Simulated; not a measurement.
# Re8Tb4, a composed functional: a self-consistent calculation at fixed positions

Program: an electronic-structure code (development build), plane waves with its own PAW datasets. The cell is a known structure type with other elements put in, at an estimated volume. It was generated, and needn't be a real material.

## Input

Lengths are in Å, energies in eV and positions fractional. Keys for the starting density, mixing and convergence are left out.

```yaml
crystal:
  lattice:
    - [5.61892349, 0.0, 0.0]
    - [-2.80946225, 4.86613525, 0.0]
    - [0.0, 0.0, 8.85396765]
  atoms:
    - { symbol: Re, position: [0.0, 0.0, 0.0] }
    - { symbol: Re, position: [0.0, 0.0, 0.5] }
    - { symbol: Tb, position: [0.3333, 0.6667, 0.063] }
    - { symbol: Tb, position: [0.6666, 0.3333, 0.563] }
    - { symbol: Tb, position: [0.3333, 0.6667, 0.437] }
    - { symbol: Tb, position: [0.6667, 0.3334, 0.937] }
    - { symbol: Re, position: [0.833, 0.666, 0.25] }
    - { symbol: Re, position: [0.167, 0.833, 0.75] }
    - { symbol: Re, position: [0.334, 0.167, 0.25] }
    - { symbol: Re, position: [0.167, 0.334, 0.75] }
    - { symbol: Re, position: [0.833, 0.167, 0.25] }
    - { symbol: Re, position: [0.666, 0.833, 0.75] }
kpoints:
  mp_grid: { grid: [4, 4, 2], shift: [0.0, 0.0, 0.0] }
magnetization:
  spin_polarized: false
scf:
  occupations: { method: fermi_dirac }
  lower_state_search: "off"
hamiltonian:
  pseudopotentials: { kind: paw }
  xc: { exchange: { slater: 0.89, b88: 0.11 }, correlation: pbesol }
basis:
  ecutwfc: 420
```

## Result

- Free energy: -123425.3371 eV per cell, -10285.4448 eV per atom (its zero depends on the PAW datasets)
- Energy extrapolated to zero smearing: -123423.7127 eV per cell
- Valence electrons: 196
- k-points at the start of the run: 14
- Spin: not polarised

Electrons near each atom are the smooth valence density's integral over a sphere (radii in Å: Re 1.40, Tb 1.40). The spheres may overlap, only waves up to 11 Å⁻¹ are summed, and the values aren't ionic charges.

| Atom | Electrons |
|---|---|
| Re 1 | 13.58 |
| Re 2 | 13.58 |
| Tb 3 | 16.89 |
| Tb 4 | 16.89 |
| Tb 5 | 16.89 |
| Tb 6 | 16.89 |
| Re 7 | 13.54 |
| Re 8 | 13.54 |
| Re 9 | 13.54 |
| Re 10 | 13.54 |
| Re 11 | 13.54 |
| Re 12 | 13.54 |

Long-wave Fourier components of the smooth valence density, as its integral over the cell times exp(-iG·r), in electrons:

| h k l | d, Å | Re | Im |
|---|---|---|---|
| 0 1 0 | 4.866 | 4.40 | 0.00 |
| 1 0 0 | 4.866 | 4.40 | 0.00 |
| 1 -1 0 | 4.866 | 4.39 | -0.01 |
| 0 0 2 | 4.427 | -3.36 | 0.00 |
| 0 1 1 | 4.264 | 0.26 | 0.00 |
| 0 1 -1 | 4.264 | -0.27 | 0.01 |
| 1 0 1 | 4.264 | -0.26 | 0.00 |
| 1 0 -1 | 4.264 | 0.27 | 0.01 |
| 1 -1 1 | 4.264 | 0.26 | 0.01 |
| 1 -1 -1 | 4.264 | -0.26 | -0.01 |
| 0 1 2 | 3.275 | -8.28 | 0.00 |
| 0 1 -2 | 3.275 | -8.28 | 0.01 |
| 1 0 2 | 3.275 | -8.28 | 0.00 |
| 1 0 -2 | 3.275 | -8.28 | -0.01 |

This state isn't known to be the ground state.
